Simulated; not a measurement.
# Os2CuClO2, HSE06: a self-consistent calculation at fixed positions

Program: an electronic-structure code (development build), plane waves with its own PAW datasets. The cell is a known structure type with other elements put in, at an estimated volume. It was generated, and needn't be a real material.

## Input

Lengths are in Å, energies in eV and positions fractional. Keys for the starting density, mixing and convergence are left out.

```yaml
crystal:
  lattice:
    - [1.80872477, 3.13280182, 0.0]
    - [-1.80872477, 3.13280182, 0.0]
    - [0.0, -2.08853421, 8.07930817]
  atoms:
    - { symbol: Os, position: [0.255, 0.255, 0.765], spin: 2.0 }
    - { symbol: Os, position: [0.745, 0.745, 0.235], spin: -2.0 }
    - { symbol: Cu, position: [0.5, 0.5, 0.5], spin: 1.0 }
    - { symbol: Cl, position: [0.0, 0.0, 0.0] }
    - { symbol: O, position: [0.437, 0.437, 0.311] }
    - { symbol: O, position: [0.563, 0.563, 0.689] }
kpoints:
  mp_grid: { grid: [6, 6, 3], shift: [0, 0, 0] }
magnetization:
  spin_polarized: true
scf:
  occupations: { method: gaussian, width: 0.1343 }
hamiltonian:
  pseudopotentials: { kind: paw }
  xc: hse06
basis:
  ecutwfc: 420
```

## Result

- Free energy: -31598.1219 eV per cell, -5266.3536 eV per atom (its zero depends on the PAW datasets)
- Energy extrapolated to zero smearing: -31598.1132 eV per cell
- Valence electrons: 70
- k-points at the start of the run: 34
- Spin: collinear
- Total spin moment of the cell: about 0.0 μB

Electrons near each atom are the smooth valence density's integral over a sphere (radii in Å: Os 1.40, Cu 1.40, Cl 1.28, O 0.95). The spheres may overlap, only waves up to 11 Å⁻¹ are summed, and the values aren't ionic charges. The spin moments are the program's own, from other spheres that don't overlap.

| Atom | Electrons | Spin moment, μB |
|---|---|---|
| Os 1 | 14.46 | 1.12 |
| Os 2 | 14.46 | -1.12 |
| Cu 3 | 21.39 | 0.00 |
| Cl 4 | 6.22 | 0.00 |
| O 5 | 5.96 | 0.01 |
| O 6 | 5.96 | -0.01 |

Long-wave Fourier components of the smooth valence density, as its integral over the cell times exp(-iG·r), in electrons:

| h k l | d, Å | Re | Im |
|---|---|---|---|
| 0 0 1 | 8.079 | -13.4 | 0.00 |
| 0 0 2 | 4.040 | -8.79 | 0.00 |
| 0 1 0 | 3.107 | -20.0 | 0.00 |
| 1 1 -1 | 3.107 | -20.0 | -0.01 |
| 1 0 0 | 3.107 | -20.0 | 0.00 |
| 0 1 -1 | 3.033 | 6.00 | -0.01 |
| 1 1 0 | 3.033 | 6.00 | -0.01 |
| 1 0 -1 | 3.033 | 6.00 | -0.01 |
| 1 1 -2 | 2.783 | 33.5 | 0.01 |
| 0 1 1 | 2.783 | 33.5 | 0.01 |
| 1 0 1 | 2.783 | 33.5 | 0.01 |
| 0 0 3 | 2.693 | -7.82 | 0.00 |
| 0 1 -2 | 2.631 | -10.0 | -0.01 |
| 1 1 1 | 2.631 | -10.0 | -0.02 |

This state isn't known to be the ground state.
